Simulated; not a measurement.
# Li4Be2Si2O8, r2SCAN: a self-consistent calculation at fixed positions

Program: an electronic-structure code (development build), plane waves with its own PAW datasets. The cell is disordered. It was generated, and needn't be a real material.

## Input

Lengths are in Å, energies in eV and positions fractional. Keys for the starting density, mixing and convergence are left out.

```yaml
crystal:
  lattice:
    - [4.974339, -0.27121, 0.10082]
    - [-0.688329, 6.097696, -0.326774]
    - [-0.125703, 0.446803, 4.89522]
  atoms:
    - { symbol: Li, position: [0.243184, 0.879447, 0.949301] }
    - { symbol: Li, position: [0.385278, 0.462752, 0.143972] }
    - { symbol: Li, position: [0.72859, 0.792111, 0.29067] }
    - { symbol: Li, position: [0.999999, 0.498317, 0.806129] }
    - { symbol: Be, position: [0.01468, 0.176374, 0.22259] }
    - { symbol: Be, position: [0.416527, 0.104552, 0.307478] }
    - { symbol: Si, position: [0.19067, 0.727149, 0.414817] }
    - { symbol: Si, position: [0.600569, 0.213241, 0.871378] }
    - { symbol: O, position: [0.507305, 0.916818, 0.60512] }
    - { symbol: O, position: [0.936211, 0.146566, 0.637879] }
    - { symbol: O, position: [0.529827, 0.666366, 0.771143] }
    - { symbol: O, position: [0.853935, 0.991593, 0.936034] }
    - { symbol: O, position: [0.893593, 0.811157, 0.690063] }
    - { symbol: O, position: [0.196274, 0.216825, 0.870268] }
    - { symbol: O, position: [0.675914, 0.334549, 0.469554] }
    - { symbol: O, position: [0.246559, 0.327575, 0.539054] }
kpoints:
  mp_grid: { grid: [4, 3, 4], shift: [0.0, 0.0, 0.0] }
magnetization:
  spin_polarized: false
scf:
  occupations: { method: fermi_dirac }
  lower_state_search: "off"
hamiltonian:
  pseudopotentials: { kind: paw }
  xc: r2scan
basis:
  ecutwfc: 500
```

## Result

- Free energy: -6810.1382 eV per cell, -425.6336 eV per atom (its zero depends on the PAW datasets)
- Energy extrapolated to zero smearing: -6810.0382 eV per cell
- Valence electrons: 72
- k-points at the start of the run: 26
- Spin: not polarised

Electrons near each atom are the smooth valence density's integral over a sphere (radii in Å: Li 1.40, Be 1.31, Si 1.40, O 0.95). The spheres may overlap, only waves up to 11 Å⁻¹ are summed, and the values aren't ionic charges.

| Atom | Electrons |
|---|---|
| Li 1 | 3.38 |
| Li 2 | 3.22 |
| Li 3 | 3.00 |
| Li 4 | 3.09 |
| Be 5 | 1.93 |
| Be 6 | 2.17 |
| Si 7 | 3.25 |
| Si 8 | 3.52 |
| O 9 | 5.62 |
| O 10 | 5.53 |
| O 11 | 5.43 |
| O 12 | 5.66 |
| O 13 | 5.54 |
| O 14 | 5.66 |
| O 15 | 5.54 |
| O 16 | 5.53 |

Long-wave Fourier components of the smooth valence density, as the integral over the cell of the density times exp(-iG·r), in electrons:

| h k l | d, Å | Re | Im |
|---|---|---|---|
| 0 1 0 | 6.054 | 8.18 | -4.96 |
| 0 0 1 | 4.913 | -7.54 | 20.8 |
| 1 0 0 | 4.913 | 0.59 | 2.13 |
| 1 -1 0 | 4.170 | 11.9 | 9.87 |
| 0 1 1 | 3.890 | 1.91 | 8.37 |
| 0 1 -1 | 3.744 | 4.99 | -2.65 |
| 1 1 0 | 3.537 | -0.59 | 0.82 |
| 1 0 -1 | 3.480 | 5.31 | -7.14 |
| 1 0 1 | 3.468 | 1.85 | 1.12 |
| 1 -1 -1 | 3.227 | 11.9 | -4.97 |
| 1 -1 1 | 3.133 | -2.09 | 6.40 |
| 0 2 0 | 3.027 | -8.42 | 7.32 |
| 1 1 1 | 2.898 | 5.96 | -2.34 |
| 1 1 -1 | 2.844 | -1.91 | 3.59 |

This state isn't known to be the ground state.
